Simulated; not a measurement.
# Mg2ZnBaGe2, r2SCAN: a self-consistent calculation at fixed positions

Program: an electronic-structure code (development build), plane waves with its own PAW datasets. The cell is a crystal's, with a point defect. It was generated, and needn't be a real material.

## Input

Lengths are in Å, energies in eV and positions fractional. Keys for the starting density, mixing and convergence are left out.

```yaml
crystal:
  lattice:
    - [4.329966, 0.002171, -0.003938]
    - [0.002171, 4.338008, 0.004941]
    - [-0.006722, 0.008435, 7.387415]
  atoms:
    - { symbol: Mg, position: [0.995659, 0.993756, 0.002059] }
    - { symbol: Mg, position: [0.509564, 0.500324, 0.007225] }
    - { symbol: Zn, position: [0.522599, 0.012218, 0.655292] }
    - { symbol: Ba, position: [0.002166, 0.499214, 0.328618] }
    - { symbol: Ge, position: [0.518389, 0.003972, 0.211421] }
    - { symbol: Ge, position: [0.984817, 0.503372, 0.78267] }
kpoints:
  mp_grid: { grid: [4, 4, 3], shift: [0.0, 0.5, 0.0] }
magnetization:
  spin_polarized: false
scf:
  occupations: { method: fermi_dirac }
  lower_state_search: "off"
hamiltonian:
  pseudopotentials: { kind: paw }
  xc: r2scan
basis:
  ecutwfc: 500
```

## Result

- Free energy: -21749.4418 eV per cell, -3624.9070 eV per atom (its zero depends on the PAW datasets)
- Energy extrapolated to zero smearing: -21749.4158 eV per cell
- Valence electrons: 70
- k-points at the start of the run: 24
- Spin: not polarised

Electrons near each atom are the smooth valence density's integral over a sphere (radii in Å: Mg 1.40, Zn 1.40, Ba 1.40, Ge 1.40). The spheres may overlap, only waves up to 11 Å⁻¹ are summed, and the values aren't ionic charges.

| Atom | Electrons |
|---|---|
| Mg 1 | 9.12 |
| Mg 2 | 9.12 |
| Zn 3 | 10.83 |
| Ba 4 | 7.48 |
| Ge 5 | 13.16 |
| Ge 6 | 12.89 |

Long-wave Fourier components of the smooth valence density, as its integral over the cell times exp(-iG·r), in electrons:

| h k l | d, Å | Re | Im |
|---|---|---|---|
| 0 0 1 | 7.387 | 14.2 | 1.64 |
| 0 1 0 | 4.338 | 4.23 | -0.49 |
| 1 0 0 | 4.330 | -4.12 | 4.50 |
| 0 1 1 | 3.744 | -2.48 | -8.37 |
| 1 0 -1 | 3.739 | 3.49 | -9.06 |
| 0 1 -1 | 3.737 | -2.65 | 9.79 |
| 1 0 1 | 3.733 | 1.65 | 10.1 |
| 0 0 2 | 3.694 | -10.3 | -6.49 |
| 1 1 0 | 3.066 | -17.2 | 2.58 |
| 1 -1 0 | 3.063 | -17.3 | -0.13 |
| 1 -1 -1 | 2.832 | 14.2 | 3.66 |
| 1 1 1 | 2.832 | 16.1 | -5.24 |
| 1 1 -1 | 2.832 | 15.1 | 3.63 |
| 1 -1 1 | 2.827 | 17.1 | -5.33 |

This state isn't known to be the ground state.
